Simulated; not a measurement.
# H2Er, PBE: a self-consistent calculation at fixed positions

Program: an electronic-structure code (development build), plane waves with its own PAW datasets. The cell is a known structure type with other elements put in, then strained and with its atoms displaced. It was generated, and needn't be a real material.

## Input

Lengths are in Å, energies in eV and positions fractional. Keys for the starting density, mixing and convergence are left out.

```yaml
crystal:
  lattice:
    - [3.418456, 0.014532, 0.008748]
    - [-1.696643, 2.860903, -0.004843]
    - [0.009387, -0.000582, 3.559761]
  atoms:
    - { symbol: H, position: [0.326941, 0.684669, 0.44562] }
    - { symbol: H, position: [0.740314, 0.363147, 0.488734] }
    - { symbol: Er, position: [0.995224, 0.9694, 0.998985] }
kpoints:
  mp_grid: { grid: [6, 6, 5], shift: [0.0, 0.0, 0.0] }
magnetization:
  spin_polarized: false
scf:
  occupations: { method: fermi_dirac }
  lower_state_search: "off"
hamiltonian:
  pseudopotentials: { kind: paw }
  xc: pbe
basis:
  ecutwfc: 420
```

## Result

- Free energy: -12118.0181 eV per cell, -4039.3394 eV per atom (its zero depends on the PAW datasets)
- Energy extrapolated to zero smearing: -12117.7707 eV per cell
- Valence electrons: 24
- k-points at the start of the run: 92
- Spin: not polarised

Electrons near each atom are the smooth valence density's integral over a sphere (radii in Å: H 0.66, Er 1.40). The spheres may overlap, only waves up to 11 Å⁻¹ are summed, and the values aren't ionic charges.

| Atom | Electrons |
|---|---|
| H 1 | 0.58 |
| H 2 | 0.59 |
| Er 3 | 20.05 |

Long-wave Fourier components of the smooth valence density, as its integral over the cell times exp(-iG·r), in electrons:

| h k l | d, Å | Re | Im |
|---|---|---|---|
| 0 0 1 | 3.560 | 14.6 | -0.24 |
| 1 0 0 | 2.948 | 14.0 | 0.52 |
| 1 -1 0 | 2.925 | 13.2 | -2.26 |
| 0 1 0 | 2.868 | 13.1 | 2.82 |
| 1 0 1 | 2.275 | 11.9 | 0.43 |
| 1 0 -1 | 2.266 | 12.2 | 0.08 |
| 1 -1 1 | 2.265 | 12.4 | -1.69 |
| 1 -1 -1 | 2.255 | 12.1 | -2.12 |
| 0 1 -1 | 2.234 | 11.8 | 1.99 |
| 0 1 1 | 2.233 | 12.1 | 2.33 |
| 0 0 2 | 1.780 | 9.45 | 0.38 |
| 2 -1 0 | 1.709 | 8.83 | -1.25 |
| 1 1 0 | 1.675 | 8.45 | 1.59 |
| 1 -2 0 | 1.663 | 8.09 | -2.73 |

This state isn't known to be the ground state.
